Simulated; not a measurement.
# I6Ti2, PBEsol with spin-orbit coupling: a self-consistent calculation at fixed positions

Program: an electronic-structure code (development build), plane waves with its own PAW datasets. The cell is strained, with displaced atoms. It was generated, and needn't be a real material.

## Input

Lengths are in Å, energies in eV and positions fractional. Keys for the starting density, mixing and convergence are left out.

```yaml
crystal:
  lattice:
    - [7.156075, 0.047311, 0.007859]
    - [-3.537065, 6.05694, 0.034017]
    - [0.007164, 0.039943, 6.375749]
  atoms:
    - { symbol: I, position: [0.283696, 0.989264, 0.248868] }
    - { symbol: I, position: [0.299981, 0.317482, 0.727059] }
    - { symbol: I, position: [0.967185, 0.297509, 0.260863] }
    - { symbol: I, position: [0.690107, 0.035264, 0.760598] }
    - { symbol: I, position: [0.675683, 0.68634, 0.262698] }
    - { symbol: I, position: [0.984343, 0.647585, 0.722313] }
    - { symbol: Ti, position: [0.025555, 0.036202, 0.003393] }
    - { symbol: Ti, position: [0.006355, 0.018399, 0.496294] }
kpoints:
  mp_grid: { grid: [3, 3, 3], shift: [0.5, 0.0, 0.0] }
magnetization:
  noncollinear: true
  spin_orbit: true
scf:
  occupations: { method: fermi_dirac }
hamiltonian:
  pseudopotentials: { kind: paw_fr }
  xc: pbesol
basis:
  ecutwfc: 420
```

## Result

- Free energy: -49565.1446 eV per cell, -6195.6431 eV per atom (its zero depends on the PAW datasets)
- Energy extrapolated to zero smearing: -49565.0386 eV per cell
- Valence electrons: 126
- k-points at the start of the run: 14
- Spin: spinor wavefunctions, with every site's spin moment under 0.01 μB

Electrons near each atom are the smooth valence density's integral over a sphere (radii in Å: I 1.40, Ti 1.40). The spheres may overlap, only waves up to 11 Å⁻¹ are summed, and the values aren't ionic charges.

| Atom | Electrons |
|---|---|
| I 1 | 15.18 |
| I 2 | 15.18 |
| I 3 | 15.17 |
| I 4 | 15.10 |
| I 5 | 15.10 |
| I 6 | 15.07 |
| Ti 7 | 10.86 |
| Ti 8 | 10.98 |

Long-wave Fourier components of the smooth valence density, as its integral over the cell times exp(-iG·r), in electrons:

| h k l | d, Å | Re | Im |
|---|---|---|---|
| 0 0 1 | 6.375 | -5.82 | -0.75 |
| 1 0 0 | 6.203 | 30.0 | 0.95 |
| 1 -1 0 | 6.131 | 22.8 | 2.39 |
| 0 1 0 | 6.080 | 24.3 | -7.76 |
| 1 0 1 | 4.464 | -2.16 | -0.44 |
| 1 -1 -1 | 4.429 | -0.42 | 6.24 |
| 1 0 -1 | 4.428 | -2.96 | 0.57 |
| 0 1 1 | 4.428 | 8.21 | -6.26 |
| 1 -1 1 | 4.409 | -3.24 | -3.35 |
| 0 1 -1 | 4.373 | -1.15 | 3.42 |
| 2 -1 0 | 3.578 | -21.0 | -7.65 |
| 1 1 0 | 3.547 | -12.5 | -8.49 |
| 1 -2 0 | 3.507 | -18.1 | 2.54 |
| 0 0 2 | 3.188 | -47.4 | -2.23 |

This state isn't known to be the ground state.
